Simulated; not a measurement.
# Se3Ge4, a composed functional: a self-consistent calculation at fixed positions

Program: an electronic-structure code (development build), plane waves with its own PAW datasets. The cell is a known structure type with other elements put in, at an estimated volume. It was generated, and needn't be a real material.

## Input

Lengths are in Å, energies in eV and positions fractional. Keys for the starting density, mixing and convergence are left out.

```yaml
crystal:
  lattice:
    - [0.659767, -3.896649, 0.0]
    - [0.0, 2.004175, -3.406237]
    - [11.836858, 0.0, 0.0]
  atoms:
    - { symbol: Se, position: [0.0, 0.0, 0.0] }
    - { symbol: Ge, position: [0.7142, 0.8571, 0.4287] }
    - { symbol: Ge, position: [0.2858, 0.1429, 0.5713] }
    - { symbol: Ge, position: [0.4286, 0.7143, 0.8571] }
    - { symbol: Ge, position: [0.5714, 0.2857, 0.1429] }
    - { symbol: Se, position: [0.1428, 0.5714, 0.2858] }
    - { symbol: Se, position: [0.8572, 0.4286, 0.7142] }
kpoints:
  mp_grid: { grid: [3, 3, 1], shift: [0, 0, 0] }
magnetization:
  spin_polarized: false
scf:
  occupations: { method: fermi_dirac }
hamiltonian:
  pseudopotentials: { kind: paw }
  xc: { preset: r2scan0, exx: 0.322 }
total_charge: 1
basis:
  ecutwfc: 500
```

## Result

The hybrid ran on the mesh above. Its free energy and density were then corrected to a 5×5×2 mesh, by adding the change that an r2SCAN run showed between the two meshes.

- Free energy: -33646.0759 eV per cell, -4806.5823 eV per atom (its zero depends on the PAW datasets)
- Valence electrons: 103
- k-points at the start of the run: 4
- Spin: not polarised

Electrons near each atom are the smooth valence density's integral over a sphere (radii in Å: Se 1.40, Ge 1.40). The spheres may overlap, only waves up to 11 Å⁻¹ are summed, and the values aren't ionic charges.

| Atom | Electrons |
|---|---|
| Se 1 | 14.83 |
| Ge 2 | 12.38 |
| Ge 3 | 12.38 |
| Ge 4 | 12.31 |
| Ge 5 | 12.31 |
| Se 6 | 14.80 |
| Se 7 | 14.80 |

Long-wave Fourier components of the smooth valence density, as its integral over the cell times exp(-iG·r), in electrons:

| h k l | d, Å | Re | Im |
|---|---|---|---|
| 0 0 1 | 11.615 | 1.09 | 0.00 |
| 0 0 2 | 5.807 | -1.45 | 0.00 |
| 0 0 3 | 3.872 | 3.69 | 0.00 |
| 1 0 1 | 3.406 | -1.20 | 0.00 |
| 1 -1 0 | 3.406 | -1.20 | 0.00 |
| 0 1 0 | 3.406 | -1.20 | 0.00 |
| 1 0 0 | 3.358 | 3.39 | 0.00 |
| 1 -1 1 | 3.358 | 3.36 | 0.00 |
| 0 1 1 | 3.358 | 3.36 | 0.00 |
| 1 0 2 | 3.186 | 0.84 | 0.00 |
| 1 -1 -1 | 3.186 | 0.84 | 0.00 |
| 0 1 -1 | 3.186 | 0.84 | 0.00 |
| 0 1 2 | 3.072 | 3.06 | 0.00 |
| 1 0 -1 | 3.072 | 3.05 | 0.00 |

This state isn't known to be the ground state.
